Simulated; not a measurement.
# F11Cr4Cs4, PBE +U: a self-consistent calculation at fixed positions

Program: an electronic-structure code (development build), plane waves with its own PAW datasets. The cell is a crystal's, with a point defect. It was generated, and needn't be a real material. It carries a charge of -2 e.

## Input

Lengths are in Å, energies in eV and positions fractional. Keys for the starting density, mixing and convergence are left out.

```yaml
crystal:
  lattice:
    - [-5.805292, 0.250756, 0.033102]
    - [2.56609, 2.853467, 4.419005]
    - [1.990417, 8.909348, -4.514521]
  atoms:
    - { symbol: F, position: [0.385654, 0.600184, 0.611634] }
    - { symbol: F, position: [0.873365, 0.089925, 0.109215] }
    - { symbol: F, position: [0.13893, 0.880841, 0.889618] }
    - { symbol: F, position: [0.364727, 0.602678, 0.121626] }
    - { symbol: F, position: [0.866682, 0.090239, 0.635402] }
    - { symbol: F, position: [0.133107, 0.879955, 0.358003] }
    - { symbol: F, position: [0.655528, 0.426747, 0.856962] }
    - { symbol: F, position: [0.07298, 0.361006, 0.366667] }
    - { symbol: F, position: [0.558977, 0.870559, 0.862796] }
    - { symbol: F, position: [0.431936, 0.108994, 0.146355] }
    - { symbol: F, position: [0.91673, 0.66017, 0.642946] }
    - { symbol: Cr, position: [0.978866, 0.496866, 0.499619], spin: 3.0 }
    - { symbol: Cr, position: [0.520101, 0.999267, 0.000634], spin: 3.0 }
    - { symbol: Cs, position: [0.135825, 0.371095, 0.881945] }
    - { symbol: Cs, position: [0.638703, 0.882174, 0.374588] }
    - { symbol: Cs, position: [0.364539, 0.115399, 0.626636] }
    - { symbol: Cs, position: [0.8723, 0.619665, 0.122004] }
    - { symbol: Cr, position: [0.232805, 0.248719, 0.243051], spin: 3.0 }
    - { symbol: Cr, position: [0.760723, 0.759153, 0.749054], spin: 3.0 }
kpoints:
  mp_grid: { grid: [4, 4, 2], shift: [0.5, 0.0, 0.0] }
magnetization:
  spin_polarized: true
scf:
  occupations: { method: fermi_dirac }
hamiltonian:
  pseudopotentials: { kind: paw }
  xc: pbe
  hubbard:
    projectors: all-electron-ortho-atomic
    sites: [{ species: Cr, l: d, u: 4.76, j: 0.92 }]
total_charge: -2
basis:
  ecutwfc: 420
```

## Result

- Free energy: -45072.7484 eV per cell, -2372.2499 eV per atom (its zero depends on the PAW datasets)
- Energy extrapolated to zero smearing: -45072.6894 eV per cell
- Valence electrons: 171
- k-points at the start of the run: 16
- Spin: collinear
- Total spin moment of the cell: about 18.1 μB

Electrons near each atom are the smooth valence density's integral over a sphere (radii in Å: F 0.96, Cr 1.40, Cs 1.40). The spheres may overlap, only waves up to 11 Å⁻¹ are summed, and the values aren't ionic charges. The spin moments are the program's own, from other spheres that don't overlap.

| Atom | Electrons | Spin moment, μB |
|---|---|---|
| F 1 | 6.72 | 0.04 |
| F 2 | 6.75 | 0.03 |
| F 3 | 6.73 | 0.03 |
| F 4 | 6.74 | 0.03 |
| F 5 | 6.75 | 0.02 |
| F 6 | 6.72 | 0.03 |
| F 7 | 6.75 | 0.02 |
| F 8 | 6.79 | 0.02 |
| F 9 | 6.83 | 0.02 |
| F 10 | 6.78 | 0.02 |
| F 11 | 6.83 | 0.02 |
| Cr 12 | 13.35 | 3.35 |
| Cr 13 | 13.87 | 3.02 |
| Cs 14 | 6.79 | 0.01 |
| Cs 15 | 6.78 | 0.01 |
| Cs 16 | 6.79 | 0.01 |
| Cs 17 | 6.79 | 0.01 |
| Cr 18 | 13.39 | 3.48 |
| Cr 19 | 13.83 | 2.95 |

Long-wave Fourier components of the smooth valence density, as the integral over the cell of the density times exp(-iG·r), in electrons:

| h k l | d, Å | Re | Im |
|---|---|---|---|
| 0 0 1 | 9.976 | 6.33 | 4.62 |
| 0 1 0 | 5.290 | 7.14 | 7.40 |
| 1 0 0 | 5.268 | 6.44 | -1.19 |
| 0 0 2 | 4.988 | -4.00 | -7.44 |
| 0 1 1 | 4.934 | -3.25 | -5.38 |
| 1 0 -1 | 4.856 | -1.65 | 5.32 |
| 1 -1 0 | 4.801 | -1.56 | 7.16 |
| 1 -1 -1 | 4.712 | -7.27 | -3.89 |
| 1 0 1 | 4.483 | -53.4 | -2.35 |
| 0 1 -1 | 4.451 | 44.3 | 1.94 |
| 1 -1 1 | 4.022 | 3.98 | 1.39 |
| 0 1 2 | 3.877 | -5.28 | 2.34 |
| 1 -1 -2 | 3.869 | -42.9 | 8.93 |
| 1 0 -2 | 3.811 | -5.06 | -3.72 |

This state isn't known to be the ground state.
